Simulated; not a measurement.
# RbCd4P3, a composed functional: a self-consistent calculation at fixed positions

Program: an electronic-structure code (development build), plane waves with its own PAW datasets. The cell is a known structure type with other elements put in, then strained and with its atoms displaced. It was generated, and needn't be a real material.

## Input

Lengths are in Å, energies in eV and positions fractional. Keys for the starting density, mixing and convergence are left out.

```yaml
crystal:
  lattice:
    - [4.37493, -0.018249, 0.007321]
    - [-2.203269, 3.801252, -0.020254]
    - [-2.172587, 1.220439, 12.2191]
  atoms:
    - { symbol: Rb, position: [0.477513, 0.434414, 0.508259] }
    - { symbol: Cd, position: [0.107981, 0.893435, 0.257344] }
    - { symbol: Cd, position: [0.910023, 0.057201, 0.739831] }
    - { symbol: Cd, position: [0.342101, 0.769125, 0.917169] }
    - { symbol: Cd, position: [0.676113, 0.258966, 0.090634] }
    - { symbol: P, position: [0.249859, 0.732985, 0.699632] }
    - { symbol: P, position: [0.82262, 0.268245, 0.325543] }
    - { symbol: P, position: [0.955642, 0.986026, 0.998716] }
kpoints:
  mp_grid: { grid: [5, 5, 2], shift: [0.5, 0.0, 0.0] }
magnetization:
  spin_polarized: false
scf:
  occupations: { method: fermi_dirac, width: 0.0102 }
  lower_state_search: "off"
hamiltonian:
  pseudopotentials: { kind: paw }
  xc: { exchange: b88, correlation: pbe }
basis:
  ecutwfc: 420
```

## Result

- Free energy: -38650.4836 eV per cell, -4831.3104 eV per atom (its zero depends on the PAW datasets)
- Energy extrapolated to zero smearing: -38650.4836 eV per cell
- Valence electrons: 104
- k-points at the start of the run: 26
- Spin: not polarised

Electrons near each atom are the smooth valence density's integral over a sphere (radii in Å: Rb 1.40, Cd 1.40, P 1.39). The spheres may overlap, only waves up to 11 Å⁻¹ are summed, and the values aren't ionic charges.

| Atom | Electrons |
|---|---|
| Rb 1 | 7.49 |
| Cd 2 | 18.76 |
| Cd 3 | 18.81 |
| Cd 4 | 18.78 |
| Cd 5 | 18.69 |
| P 6 | 4.48 |
| P 7 | 4.39 |
| P 8 | 4.49 |

Long-wave Fourier components of the smooth valence density, as its integral over the cell times exp(-iG·r), in electrons:

| h k l | d, Å | Re | Im |
|---|---|---|---|
| 0 0 1 | 12.228 | 23.7 | -0.09 |
| 0 0 2 | 6.114 | -13.7 | -1.20 |
| 0 0 3 | 4.076 | 6.00 | -0.06 |
| 1 -1 -1 | 3.780 | 9.67 | -5.29 |
| 0 1 0 | 3.775 | 24.5 | 2.12 |
| 1 0 0 | 3.756 | 8.07 | -0.82 |
| 1 -1 0 | 3.729 | -11.7 | -3.26 |
| 0 1 1 | 3.707 | 1.38 | 6.37 |
| 1 0 -1 | 3.700 | -7.71 | 2.30 |
| 0 1 -1 | 3.515 | 11.9 | -0.56 |
| 1 -1 -2 | 3.504 | -3.51 | 2.82 |
| 1 0 1 | 3.490 | -6.72 | 0.79 |
| 1 -1 1 | 3.386 | -55.4 | 6.55 |
| 1 0 -2 | 3.359 | -53.9 | 1.42 |

This state isn't known to be the ground state.
